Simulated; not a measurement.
# Fe2Ti2O6, PBE +U: a self-consistent calculation at fixed positions

Program: an electronic-structure code (development build), plane waves with its own PAW datasets. The cell is a known structure type with other elements put in, at an estimated volume. It was generated, and needn't be a real material.

## Input

Lengths are in Å, energies in eV and positions fractional. Keys for the starting density, mixing and convergence are left out.

```yaml
crystal:
  lattice:
    - [4.94053452, 0.0, 0.0]
    - [-2.47026726, 4.27863082, 0.0]
    - [-2.47026726, 1.42621061, 4.52835556]
  atoms:
    - { symbol: Fe, position: [0.3557, 0.6443, 0.0671] }
    - { symbol: Fe, position: [0.6443, 0.3557, 0.9329] }
    - { symbol: Ti, position: [0.1451, 0.8549, 0.4353] }
    - { symbol: Ti, position: [0.8549, 0.1451, 0.5647] }
    - { symbol: O, position: [0.56226, 0.77511, 0.73905] }
    - { symbol: O, position: [0.22489, 0.0481, 0.73905] }
    - { symbol: O, position: [0.9519, 0.43774, 0.73905] }
    - { symbol: O, position: [0.43774, 0.22489, 0.26095] }
    - { symbol: O, position: [0.77511, 0.9519, 0.26095] }
    - { symbol: O, position: [0.0481, 0.56226, 0.26095] }
kpoints:
  mp_grid: { grid: [5, 5, 4], shift: [0.5, 0.5, 0.0] }
magnetization:
  spin_polarized: true
scf:
  occupations: { method: fermi_dirac }
hamiltonian:
  pseudopotentials: { kind: paw }
  xc: pbe
  hubbard:
    projectors: all-electron-ortho-atomic
    sites:
      - { species: Fe, l: d, u_eff: 6.19 }
      - { species: Ti, l: d, u_eff: 5.46 }
basis:
  ecutwfc: 420
```

## Result

- Free energy: -17358.7306 eV per cell, -1735.8731 eV per atom (its zero depends on the PAW datasets)
- Energy extrapolated to zero smearing: -17358.7306 eV per cell
- Valence electrons: 92
- k-points at the start of the run: 51 (the crystal's symmetry wasn't imposed)
- Spin: collinear
- Total spin moment of the cell: about 0.0 μB

Electrons near each atom are the smooth valence density's integral over a sphere (radii in Å: Fe 1.40, Ti 1.40, O 0.95). The spheres may overlap, only waves up to 11 Å⁻¹ are summed, and the values aren't ionic charges. The spin moments are the program's own, from other spheres that don't overlap.

| Atom | Electrons | Spin moment, μB |
|---|---|---|
| Fe 1 | 15.82 | -3.35 |
| Fe 2 | 15.82 | 3.35 |
| Ti 3 | 12.46 | 0.01 |
| Ti 4 | 12.46 | -0.01 |
| O 5 | 5.88 | 0.00 |
| O 6 | 5.87 | 0.00 |
| O 7 | 5.87 | 0.00 |
| O 8 | 5.88 | 0.00 |
| O 9 | 5.87 | 0.00 |
| O 10 | 5.87 | 0.00 |

Long-wave Fourier components of the smooth valence density, as its integral over the cell times exp(-iG·r), in electrons:

| h k l | d, Å | Re | Im |
|---|---|---|---|
| 0 0 1 | 4.528 | 5.49 | 0.00 |
| 0 1 0 | 4.081 | -3.41 | 0.00 |
| 1 0 0 | 4.081 | -3.39 | 0.00 |
| 1 -1 -1 | 4.081 | -3.38 | 0.00 |
| 0 1 1 | 3.620 | -13.2 | 0.00 |
| 1 0 -1 | 3.620 | -13.2 | 0.00 |
| 1 -1 0 | 3.620 | -13.2 | 0.00 |
| 0 1 -1 | 2.660 | -27.7 | 0.00 |
| 1 0 1 | 2.660 | -27.5 | 0.00 |
| 1 -1 -2 | 2.660 | -27.6 | 0.00 |
| 1 1 0 | 2.470 | 20.9 | 0.00 |
| 1 -2 -1 | 2.470 | 20.8 | 0.00 |
| 2 -1 -1 | 2.470 | 20.8 | 0.00 |
| 0 1 2 | 2.294 | 0.60 | 0.00 |

This state isn't known to be the ground state.
